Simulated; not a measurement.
# Tl2Au2Sr2, a composed functional: a self-consistent calculation at fixed positions

Program: an electronic-structure code (development build), plane waves with its own PAW datasets. The cell is a known structure type with other elements put in, at an estimated volume. It was generated, and needn't be a real material.

## Input

Lengths are in Å, energies in eV and positions fractional. Keys for the starting density, mixing and convergence are left out.

```yaml
crystal:
  lattice:
    - [2.339906, 4.052836, 0.0]
    - [-2.339906, 4.052836, 0.0]
    - [0.0, 0.0, 8.851033]
  atoms:
    - { symbol: Tl, position: [0.3333, 0.3334, 0.75] }
    - { symbol: Tl, position: [0.6666, 0.6667, 0.25] }
    - { symbol: Au, position: [0.0, 0.0, 0.0] }
    - { symbol: Au, position: [0.0, 0.0, 0.5] }
    - { symbol: Sr, position: [0.3333, 0.3334, 0.25] }
    - { symbol: Sr, position: [0.6666, 0.6667, 0.75] }
kpoints:
  mp_grid: { grid: [5, 5, 2], shift: [0.0, 0.0, 0.5] }
magnetization:
  spin_polarized: false
scf:
  occupations: { method: fermi_dirac }
  lower_state_search: "off"
hamiltonian:
  pseudopotentials: { kind: paw }
  xc: { exchange: { slater: 0.36, rpw86: 0.64 }, correlation: pbe }
basis:
  ecutwfc: 420
```

## Result

- Free energy: -55871.0628 eV per cell, -9311.8438 eV per atom (its zero depends on the PAW datasets)
- Energy extrapolated to zero smearing: -55870.9907 eV per cell
- Valence electrons: 84
- k-points at the start of the run: 9
- Spin: not polarised

Electrons near each atom are the smooth valence density's integral over a sphere (radii in Å: Tl 1.40, Au 1.40, Sr 1.40). The spheres may overlap, only waves up to 11 Å⁻¹ are summed, and the values aren't ionic charges.

| Atom | Electrons |
|---|---|
| Tl 1 | 11.45 |
| Tl 2 | 11.45 |
| Au 3 | 17.68 |
| Au 4 | 17.68 |
| Sr 5 | 8.26 |
| Sr 6 | 8.26 |

Long-wave Fourier components of the smooth valence density, as its integral over the cell times exp(-iG·r), in electrons:

| h k l | d, Å | Re | Im |
|---|---|---|---|
| 0 0 2 | 4.426 | -1.96 | 0.00 |
| 0 1 0 | 4.053 | 13.9 | 0.00 |
| 1 0 0 | 4.053 | 13.9 | 0.00 |
| 1 1 0 | 4.053 | 13.9 | 0.00 |
| 0 1 1 | 3.685 | 4.59 | 0.00 |
| 0 1 -1 | 3.685 | -4.59 | 0.00 |
| 1 0 1 | 3.685 | 4.59 | 0.00 |
| 1 0 -1 | 3.685 | -4.59 | 0.00 |
| 1 1 1 | 3.685 | -4.60 | 0.00 |
| 1 1 -1 | 3.685 | 4.60 | 0.00 |
| 0 1 2 | 2.989 | 34.7 | 0.00 |
| 0 1 -2 | 2.989 | 34.7 | 0.00 |
| 1 0 2 | 2.989 | 34.7 | 0.00 |
| 1 0 -2 | 2.989 | 34.7 | 0.00 |

This state isn't known to be the ground state.
